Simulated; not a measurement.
# Sb2Cl10, PBE: a self-consistent calculation at fixed positions

Program: an electronic-structure code (development build), plane waves with its own PAW datasets. The cell matches entry 1535166 of the Crystallography Open Database, at 0.984 times its volume per atom.

## Input

Lengths are in Å, energies in eV and positions fractional. Keys for the starting density, mixing and convergence are left out.

```yaml
crystal:
  lattice:
    - [7.374584, 0.0, 0.0]
    - [-3.687292, 6.386579, 0.0]
    - [0.0, 0.0, 7.897461]
  atoms:
    - { symbol: Sb, position: [0.6667, 0.3333, 0.75] }
    - { symbol: Sb, position: [0.3334, 0.6667, 0.25] }
    - { symbol: Cl, position: [0.84346, 0.68692, 0.75] }
    - { symbol: Cl, position: [0.15654, 0.84346, 0.25] }
    - { symbol: Cl, position: [0.31308, 0.15654, 0.75] }
    - { symbol: Cl, position: [0.15654, 0.31308, 0.25] }
    - { symbol: Cl, position: [0.84346, 0.15654, 0.75] }
    - { symbol: Cl, position: [0.68692, 0.84346, 0.25] }
    - { symbol: Cl, position: [0.6667, 0.3333, 0.4561] }
    - { symbol: Cl, position: [0.3334, 0.6667, 0.9561] }
    - { symbol: Cl, position: [0.6667, 0.3333, 0.0439] }
    - { symbol: Cl, position: [0.3333, 0.6666, 0.5439] }
kpoints:
  mp_grid: { grid: [3, 3, 3], shift: [0.0, 0.0, 0.0] }
magnetization:
  spin_polarized: false
scf:
  occupations: { method: fermi_dirac }
  lower_state_search: "off"
hamiltonian:
  pseudopotentials: { kind: paw }
  xc: pbe
basis:
  ecutwfc: 420
```

## Result

- Free energy: -23771.1503 eV per cell, -1980.9292 eV per atom (its zero depends on the PAW datasets)
- Energy extrapolated to zero smearing: -23771.1503 eV per cell
- Valence electrons: 100
- k-points at the start of the run: 14
- Spin: not polarised

Electrons near each atom are the smooth valence density's integral over a sphere (radii in Å: Sb 1.40, Cl 1.28). The spheres may overlap, only waves up to 11 Å⁻¹ are summed, and the values aren't ionic charges.

| Atom | Electrons |
|---|---|
| Sb 1 | 13.44 |
| Sb 2 | 13.44 |
| Cl 3 | 6.24 |
| Cl 4 | 6.24 |
| Cl 5 | 6.24 |
| Cl 6 | 6.24 |
| Cl 7 | 6.24 |
| Cl 8 | 6.24 |
| Cl 9 | 6.23 |
| Cl 10 | 6.23 |
| Cl 11 | 6.23 |
| Cl 12 | 6.23 |

Long-wave Fourier components of the smooth valence density, as its integral over the cell times exp(-iG·r), in electrons:

| h k l | d, Å | Re | Im |
|---|---|---|---|
| 0 1 0 | 6.387 | -16.2 | 0.00 |
| 1 0 0 | 6.387 | -16.2 | 0.01 |
| 1 -1 0 | 6.387 | -16.2 | 0.01 |
| 0 1 1 | 4.966 | 23.2 | 0.00 |
| 0 1 -1 | 4.966 | -23.2 | 0.00 |
| 1 0 1 | 4.966 | -23.2 | 0.01 |
| 1 0 -1 | 4.966 | 23.2 | 0.00 |
| 1 -1 1 | 4.966 | 23.2 | 0.00 |
| 1 -1 -1 | 4.966 | -23.2 | 0.00 |
| 0 0 2 | 3.949 | -32.1 | 0.00 |
| 1 1 0 | 3.687 | 28.9 | -0.01 |
| 1 -2 0 | 3.687 | 28.9 | -0.01 |
| 2 -1 0 | 3.687 | 28.9 | -0.02 |
| 0 1 2 | 3.359 | -3.08 | 0.00 |

This state isn't known to be the ground state.
